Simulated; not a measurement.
# In4Ce4Te4, PBE: a self-consistent calculation at fixed positions

Program: an electronic-structure code (development build), plane waves with its own PAW datasets. The cell is a known structure type with other elements put in, then strained and with its atoms displaced. It was generated, and needn't be a real material.

## Input

Lengths are in Å, energies in eV and positions fractional. Keys for the starting density, mixing and convergence are left out.

```yaml
crystal:
  lattice:
    - [19.087091, -0.500633, -0.045641]
    - [-0.114428, 4.194825, 0.085021]
    - [-0.010465, 0.085295, 4.371907]
  atoms:
    - { symbol: In, position: [0.503913, 0.706401, 0.241709] }
    - { symbol: In, position: [0.014415, 0.237894, 0.758106] }
    - { symbol: In, position: [0.000322, 0.722696, 0.305017] }
    - { symbol: In, position: [0.504078, 0.248246, 0.791018] }
    - { symbol: Ce, position: [0.359833, 0.247944, 0.322884] }
    - { symbol: Ce, position: [0.138743, 0.742899, 0.760233] }
    - { symbol: Ce, position: [0.867464, 0.224226, 0.266643] }
    - { symbol: Ce, position: [0.629316, 0.705018, 0.746849] }
    - { symbol: Te, position: [0.189597, 0.243269, 0.308236] }
    - { symbol: Te, position: [0.325015, 0.749347, 0.725005] }
    - { symbol: Te, position: [0.678515, 0.286666, 0.228827] }
    - { symbol: Te, position: [0.819537, 0.749136, 0.738956] }
kpoints:
  mp_grid: { grid: [1, 4, 4], shift: [0.0, 0.0, 0.0] }
magnetization:
  spin_polarized: false
scf:
  occupations: { method: fermi_dirac }
  lower_state_search: "off"
hamiltonian:
  pseudopotentials: { kind: paw }
  xc: pbe
basis:
  ecutwfc: 420
```

## Result

- Free energy: -76621.8769 eV per cell, -6385.1564 eV per atom (its zero depends on the PAW datasets)
- Energy extrapolated to zero smearing: -76621.3903 eV per cell
- Valence electrons: 164
- k-points at the start of the run: 10
- Spin: not polarised

Electrons near each atom are the smooth valence density's integral over a sphere (radii in Å: In 1.40, Ce 1.40, Te 1.40). The spheres may overlap, only waves up to 11 Å⁻¹ are summed, and the values aren't ionic charges.

| Atom | Electrons |
|---|---|
| In 1 | 11.54 |
| In 2 | 11.53 |
| In 3 | 11.53 |
| In 4 | 11.56 |
| Ce 5 | 9.43 |
| Ce 6 | 9.35 |
| Ce 7 | 9.32 |
| Ce 8 | 9.39 |
| Te 9 | 14.22 |
| Te 10 | 14.29 |
| Te 11 | 14.21 |
| Te 12 | 14.20 |

Long-wave Fourier components of the smooth valence density, as its integral over the cell times exp(-iG·r), in electrons:

| h k l | d, Å | Re | Im |
|---|---|---|---|
| 1 0 0 | 19.066 | -1.63 | -1.57 |
| 2 0 0 | 9.533 | 4.33 | -1.97 |
| 3 0 0 | 6.355 | 0.67 | 2.45 |
| 4 0 0 | 4.767 | 1.31 | -6.21 |
| 0 0 1 | 4.369 | -9.08 | 1.80 |
| 1 0 -1 | 4.262 | -7.10 | 7.40 |
| 1 0 1 | 4.256 | -4.22 | 8.39 |
| 0 1 0 | 4.188 | -6.79 | -0.32 |
| 1 -1 0 | 4.137 | 6.26 | -3.72 |
| 1 1 0 | 4.045 | 3.24 | -3.18 |
| 2 0 -1 | 3.977 | 11.6 | -5.83 |
| 2 0 1 | 3.967 | -2.87 | -3.34 |
| 2 -1 0 | 3.912 | 8.93 | 3.62 |
| 5 0 0 | 3.813 | 2.60 | -2.12 |

This state isn't known to be the ground state.
